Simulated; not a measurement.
# NbN, a composed functional: a self-consistent calculation at fixed positions

Program: an electronic-structure code (development build), plane waves with its own PAW datasets. The cell matches entry 1539262 of the Crystallography Open Database, at 1.013 times its volume per atom.

## Input

Lengths are in Å, energies in eV and positions fractional. Keys for the starting density, mixing and convergence are left out.

```yaml
crystal:
  lattice:
    - [2.95276448, 0.0, 0.0]
    - [-1.47638224, 2.55716435, 0.0]
    - [0.0, 0.0, 2.80211323]
  atoms:
    - { symbol: Nb, position: [0.3333, 0.6667, 0.5] }
    - { symbol: "N", position: [0.0, 0.0, 0.0] }
kpoints:
  mp_grid: { grid: [7, 7, 6], shift: [0.0, 0.0, 0.5] }
magnetization:
  spin_polarized: false
scf:
  occupations: { method: fermi_dirac }
  lower_state_search: "off"
hamiltonian:
  pseudopotentials: { kind: paw }
  xc: { exchange: { rpw86: 0.48, rpbe: 0.52 }, correlation: lda }
basis:
  ecutwfc: 420
```

## Result

- Free energy: -5015.7499 eV per cell, -2507.8749 eV per atom (its zero depends on the PAW datasets)
- Energy extrapolated to zero smearing: -5015.7450 eV per cell
- Valence electrons: 18
- k-points at the start of the run: 48
- Spin: not polarised

Electrons near each atom are the smooth valence density's integral over a sphere (radii in Å: Nb 1.40, N 1.02). The spheres may overlap, only waves up to 11 Å⁻¹ are summed, and the values aren't ionic charges.

| Atom | Electrons |
|---|---|
| Nb 1 | 11.85 |
| N 2 | 5.12 |

Long-wave Fourier components of the smooth valence density, as its integral over the cell times exp(-iG·r), in electrons:

| h k l | d, Å | Re | Im |
|---|---|---|---|
| 0 0 1 | 2.802 | -3.10 | 0.00 |
| 1 -1 0 | 2.557 | 0.17 | 4.81 |
| 0 1 0 | 2.557 | 0.17 | 4.82 |
| 1 0 0 | 2.557 | 0.17 | -4.82 |
| 1 -1 1 | 1.889 | 3.61 | -2.83 |
| 1 -1 -1 | 1.889 | 3.61 | -2.83 |
| 0 1 1 | 1.889 | 3.61 | -2.84 |
| 0 1 -1 | 1.889 | 3.61 | -2.84 |
| 1 0 1 | 1.889 | 3.61 | 2.84 |
| 1 0 -1 | 1.889 | 3.61 | 2.84 |
| 1 -2 0 | 1.476 | 2.78 | 0.00 |
| 2 -1 0 | 1.476 | 2.78 | 0.00 |
| 1 1 0 | 1.476 | 2.78 | 0.00 |
| 0 0 2 | 1.401 | 2.37 | 0.00 |

This state isn't known to be the ground state.
